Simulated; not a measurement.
# F14I2, r2SCAN: a self-consistent calculation at fixed positions

Program: an electronic-structure code (development build), plane waves with its own PAW datasets. The cell matches entry 2310565 of the Crystallography Open Database, at 0.984 times its volume per atom.

## Input

Lengths are in Å, energies in eV and positions fractional. Keys for the starting density, mixing and convergence are left out.

```yaml
crystal:
  lattice:
    - [-8.693809, 0.0, 0.0]
    - [0.0, -4.411561, 3.053775]
    - [0.0, 4.411561, 3.053775]
  atoms:
    - { symbol: F, position: [0.93, 0.1645, 0.3373] }
    - { symbol: F, position: [0.07, 0.3373, 0.1645] }
    - { symbol: F, position: [0.57, 0.6645, 0.8373] }
    - { symbol: F, position: [0.43, 0.8373, 0.6645] }
    - { symbol: I, position: [0.0, 0.0, 0.0] }
    - { symbol: I, position: [0.5, 0.5, 0.5] }
    - { symbol: F, position: [0.1661, 0.9164, 0.1594] }
    - { symbol: F, position: [0.8339, 0.1594, 0.9164] }
    - { symbol: F, position: [0.3339, 0.4164, 0.6594] }
    - { symbol: F, position: [0.6661, 0.6594, 0.4164] }
    - { symbol: F, position: [0.0, 0.296, 0.296] }
    - { symbol: F, position: [0.5, 0.796, 0.796] }
    - { symbol: F, position: [0.8831, 0.9365, 0.2613] }
    - { symbol: F, position: [0.1169, 0.2613, 0.9365] }
    - { symbol: F, position: [0.6169, 0.4365, 0.7613] }
    - { symbol: F, position: [0.3831, 0.7613, 0.4365] }
kpoints:
  mp_grid: { grid: [2, 4, 4], shift: [0.5, 0.0, 0.0] }
magnetization:
  spin_polarized: false
scf:
  occupations: { method: fermi_dirac }
  lower_state_search: "off"
hamiltonian:
  pseudopotentials: { kind: paw }
  xc: r2scan
basis:
  ecutwfc: 500
```

## Result

- Free energy: -26233.0045 eV per cell, -1639.5628 eV per atom (its zero depends on the PAW datasets)
- Energy extrapolated to zero smearing: -26232.9890 eV per cell
- Valence electrons: 132
- k-points at the start of the run: 7
- Spin: not polarised

Electrons near each atom are the smooth valence density's integral over a sphere (radii in Å: F 0.96, I 1.40). The spheres may overlap, only waves up to 11 Å⁻¹ are summed, and the values aren't ionic charges.

| Atom | Electrons |
|---|---|
| F 1 | 9.43 |
| F 2 | 9.43 |
| F 3 | 9.43 |
| F 4 | 9.43 |
| I 5 | 17.79 |
| I 6 | 17.79 |
| F 7 | 6.86 |
| F 8 | 6.86 |
| F 9 | 6.86 |
| F 10 | 6.86 |
| F 11 | 10.40 |
| F 12 | 10.40 |
| F 13 | 7.55 |
| F 14 | 7.55 |
| F 15 | 7.55 |
| F 16 | 7.55 |

Long-wave Fourier components of the smooth valence density, as its integral over the cell times exp(-iG·r), in electrons:

| h k l | d, Å | Re | Im |
|---|---|---|---|
| 0 1 -1 | 4.412 | 38.4 | 0.00 |
| 1 0 1 | 4.348 | 38.3 | -37.6 |
| 1 0 -1 | 4.348 | 38.3 | 37.6 |
| 1 1 0 | 4.348 | 38.3 | -37.6 |
| 1 -1 0 | 4.348 | 38.3 | 37.6 |
| 2 0 0 | 4.347 | 42.6 | 0.00 |
| 1 1 -1 | 3.934 | -2.05 | 0.00 |
| 1 -1 1 | 3.934 | 2.05 | 0.00 |
| 2 0 1 | 3.287 | 2.26 | -16.6 |
| 2 0 -1 | 3.287 | -2.26 | -16.6 |
| 2 1 0 | 3.287 | -2.26 | 16.6 |
| 2 -1 0 | 3.287 | 2.26 | 16.6 |
| 2 1 -1 | 3.096 | 36.3 | 0.00 |
| 2 -1 1 | 3.096 | 36.3 | 0.00 |

This state isn't known to be the ground state.
